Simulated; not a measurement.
# Ru4Y2, LDA with spin-orbit coupling: a self-consistent calculation at fixed positions

Program: an electronic-structure code (development build), plane waves with its own PAW datasets. The cell is a known structure type with other elements put in, at an estimated volume. It was generated, and needn't be a real material.

## Input

Lengths are in Å, energies in eV and positions fractional. Keys for the starting density, mixing and convergence are left out.

```yaml
crystal:
  lattice:
    - [0.0, 3.716465, 3.716465]
    - [3.716465, 0.0, 3.716465]
    - [3.716465, 3.716465, 0.0]
  atoms:
    - { symbol: Ru, position: [0.625, 0.625, 0.625], spin: 2, spin_axis: [0.70711, 0.70711, 0.0] }
    - { symbol: Ru, position: [0.125, 0.625, 0.625], spin: 2, spin_axis: [0.70711, 0.70711, 0.0] }
    - { symbol: Ru, position: [0.625, 0.625, 0.125], spin: 2, spin_axis: [0.70711, 0.70711, 0.0] }
    - { symbol: Ru, position: [0.625, 0.125, 0.625], spin: 2, spin_axis: [0.70711, 0.70711, 0.0] }
    - { symbol: "Y", position: [0.0, 0.0, 0.0] }
    - { symbol: "Y", position: [0.25, 0.25, 0.25] }
kpoints:
  mp_grid: { grid: [4, 4, 4], shift: [0.0, 0.0, 0.0] }
magnetization:
  noncollinear: true
  spin_orbit: true
scf:
  occupations: { method: fermi_dirac }
hamiltonian:
  pseudopotentials: { kind: paw_fr }
  xc: lda
basis:
  ecutwfc: 420
```

## Result

- Free energy: -30533.3625 eV per cell, -5088.8937 eV per atom (its zero depends on the PAW datasets)
- Energy extrapolated to zero smearing: -30533.2359 eV per cell
- Valence electrons: 86
- k-points at the start of the run: 18
- Spin: spinor wavefunctions, with every site's spin moment under 0.01 μB

Electrons near each atom are the smooth valence density's integral over a sphere (radii in Å: Ru 1.40, Y 1.40). The spheres may overlap, only waves up to 11 Å⁻¹ are summed, and the values aren't ionic charges.

| Atom | Electrons |
|---|---|
| Ru 1 | 15.35 |
| Ru 2 | 15.35 |
| Ru 3 | 15.35 |
| Ru 4 | 15.35 |
| Y 5 | 9.08 |
| Y 6 | 9.08 |

Long-wave Fourier components of the smooth valence density, as the integral over the cell of the density times exp(-iG·r), in electrons:

| h k l | d, Å | Re | Im |
|---|---|---|---|
| 0 1 0 | 4.291 | -10.1 | 10.1 |
| 1 0 0 | 4.291 | -10.1 | 10.1 |
| 0 0 1 | 4.291 | -10.1 | 10.1 |
| 1 1 1 | 4.291 | -10.1 | -10.1 |
| 1 -1 0 | 2.628 | 8.76 | 0.00 |
| 0 1 -1 | 2.628 | 8.76 | 0.00 |
| 1 0 -1 | 2.628 | 8.76 | 0.00 |
| 1 2 1 | 2.628 | 8.76 | 0.00 |
| 2 1 1 | 2.628 | 8.76 | 0.00 |
| 1 1 2 | 2.628 | 8.76 | 0.00 |
| 0 2 1 | 2.241 | 13.2 | 13.2 |
| 1 1 -1 | 2.241 | 13.2 | -13.2 |
| 1 2 0 | 2.241 | 13.2 | 13.2 |
| 1 -1 1 | 2.241 | 13.2 | -13.2 |

This state isn't known to be the ground state.
